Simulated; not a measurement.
# BInCo2, r2SCAN +U: a self-consistent calculation at fixed positions

Program: an electronic-structure code (development build), plane waves with its own PAW datasets. The cell is a known structure type with other elements put in, then strained and with its atoms displaced. It was generated, and needn't be a real material.

## Input

Lengths are in Å, energies in eV and positions fractional. Keys for the starting density, mixing and convergence are left out.

```yaml
crystal:
  lattice:
    - [0.019963, 2.781603, 2.721431]
    - [2.856967, 0.000427, 2.740967]
    - [2.926527, 2.870699, -0.069133]
  atoms:
    - { symbol: B, position: [0.968676, 0.036614, 0.972506] }
    - { symbol: In, position: [0.551898, 0.570753, 0.395043] }
    - { symbol: Co, position: [0.198069, 0.263344, 0.251365] }
    - { symbol: Co, position: [0.798721, 0.810723, 0.676979] }
kpoints:
  mp_grid: { grid: [6, 6, 5], shift: [0.0, 0.0, 0.5] }
magnetization:
  spin_polarized: false
scf:
  occupations: { method: fermi_dirac }
  lower_state_search: "off"
hamiltonian:
  pseudopotentials: { kind: paw }
  xc: r2scan
  hubbard:
    projectors: all-electron-ortho-atomic
    sites: [{ species: Co, l: d, u_eff: 4.89 }]
basis:
  ecutwfc: 500
```

## Result

- Free energy: -16019.9296 eV per cell, -4004.9824 eV per atom (its zero depends on the PAW datasets)
- Energy extrapolated to zero smearing: -16019.8938 eV per cell
- Valence electrons: 50
- k-points at the start of the run: 92
- Spin: not polarised

Electrons near each atom are the smooth valence density's integral over a sphere (radii in Å: B 1.15, In 1.40, Co 1.39). The spheres may overlap, only waves up to 11 Å⁻¹ are summed, and the values aren't ionic charges.

| Atom | Electrons |
|---|---|
| B 1 | 2.45 |
| In 2 | 12.29 |
| Co 3 | 17.38 |
| Co 4 | 17.17 |

Eigenvalues of the Hubbard occupation matrices (for one spin):

- Co 3 3d: 0.69 0.79 0.86 0.88 0.89
- Co 4 3d: 0.69 0.77 0.85 0.88 0.89

Long-wave Fourier components of the smooth valence density, as its integral over the cell times exp(-iG·r), in electrons:

| h k l | d, Å | Re | Im |
|---|---|---|---|
| 0 0 1 | 3.348 | -11.1 | -6.21 |
| 0 1 0 | 3.242 | -2.02 | 2.22 |
| 1 1 1 | 3.238 | -12.7 | 1.10 |
| 1 0 0 | 3.210 | 2.08 | 2.92 |
| 0 1 1 | 2.880 | -16.5 | 1.69 |
| 1 0 1 | 2.824 | -16.1 | -2.96 |
| 1 1 0 | 2.764 | -15.1 | -0.14 |
| 1 1 2 | 2.048 | 23.8 | 7.15 |
| 1 0 -1 | 2.011 | 19.1 | -7.46 |
| 0 1 -1 | 2.007 | 18.6 | -12.3 |
| 1 -1 0 | 1.986 | 23.3 | 5.24 |
| 1 2 1 | 1.978 | 21.6 | -6.52 |
| 2 1 1 | 1.945 | 20.4 | -1.60 |
| 0 1 2 | 1.756 | 2.90 | -1.78 |

This state isn't known to be the ground state.
